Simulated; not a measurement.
# Br8SbI3, PBE: a self-consistent calculation at fixed positions

Program: an electronic-structure code (development build), plane waves with its own PAW datasets. The cell is a known structure type with other elements put in, then strained and with its atoms displaced. It was generated, and needn't be a real material.

## Input

Lengths are in Å, energies in eV and positions fractional. Keys for the starting density, mixing and convergence are left out.

```yaml
crystal:
  lattice:
    - [7.216567, -0.028617, -0.099212]
    - [1.097847, 7.403158, -0.054937]
    - [0.849755, 0.087521, 7.838358]
  atoms:
    - { symbol: Br, position: [0.707226, 0.677818, 0.449246] }
    - { symbol: Br, position: [0.281149, 0.30331, 0.551333] }
    - { symbol: Br, position: [0.837912, 0.206875, 0.48872] }
    - { symbol: Br, position: [0.158201, 0.771518, 0.514005] }
    - { symbol: Br, position: [0.472109, 0.238215, 0.906596] }
    - { symbol: Br, position: [0.524762, 0.75203, 0.084764] }
    - { symbol: Sb, position: [0.990909, 0.508994, 0.514553] }
    - { symbol: I, position: [0.670061, 0.208185, 0.172954] }
    - { symbol: I, position: [0.347622, 0.769896, 0.848937] }
    - { symbol: I, position: [0.028382, 0.996084, 0.043085] }
    - { symbol: Br, position: [0.107321, 0.485433, 0.19224] }
    - { symbol: Br, position: [0.897049, 0.511476, 0.8067] }
kpoints:
  mp_grid: { grid: [3, 3, 3], shift: [0.0, 0.5, 0.0] }
magnetization:
  spin_polarized: false
scf:
  occupations: { method: fermi_dirac }
  lower_state_search: "off"
hamiltonian:
  pseudopotentials: { kind: paw }
  xc: pbe
basis:
  ecutwfc: 420
```

## Result

- Free energy: -51289.5156 eV per cell, -4274.1263 eV per atom (its zero depends on the PAW datasets)
- Energy extrapolated to zero smearing: -51289.5139 eV per cell
- Valence electrons: 122
- k-points at the start of the run: 14
- Spin: not polarised

Electrons near each atom are the smooth valence density's integral over a sphere (radii in Å: Br 1.40, Sb 1.40, I 1.40). The spheres may overlap, only waves up to 11 Å⁻¹ are summed, and the values aren't ionic charges.

| Atom | Electrons |
|---|---|
| Br 1 | 6.19 |
| Br 2 | 6.11 |
| Br 3 | 6.05 |
| Br 4 | 6.13 |
| Br 5 | 5.97 |
| Br 6 | 6.14 |
| Sb 7 | 13.41 |
| I 8 | 14.92 |
| I 9 | 15.06 |
| I 10 | 14.97 |
| Br 11 | 6.06 |
| Br 12 | 6.18 |

Long-wave Fourier components of the smooth valence density, as its integral over the cell times exp(-iG·r), in electrons:

| h k l | d, Å | Re | Im |
|---|---|---|---|
| 0 0 1 | 7.850 | 8.59 | -3.63 |
| 0 1 0 | 7.407 | -5.86 | 1.22 |
| 1 0 0 | 7.113 | 13.5 | -1.38 |
| 1 1 0 | 5.537 | 12.5 | -1.86 |
| 1 0 1 | 5.531 | 2.33 | -7.49 |
| 0 1 1 | 5.404 | 10.7 | -4.64 |
| 0 1 -1 | 5.371 | 42.9 | 7.93 |
| 1 0 -1 | 5.044 | -32.8 | -0.92 |
| 1 -1 0 | 4.802 | -26.4 | -0.63 |
| 1 1 1 | 4.697 | 40.8 | -8.48 |
| 1 1 -1 | 4.370 | 14.9 | 2.31 |
| 1 -1 1 | 4.207 | 9.39 | -1.93 |
| 1 -1 -1 | 3.994 | 5.12 | 3.47 |
| 0 0 2 | 3.925 | 22.0 | -6.71 |

This state isn't known to be the ground state.
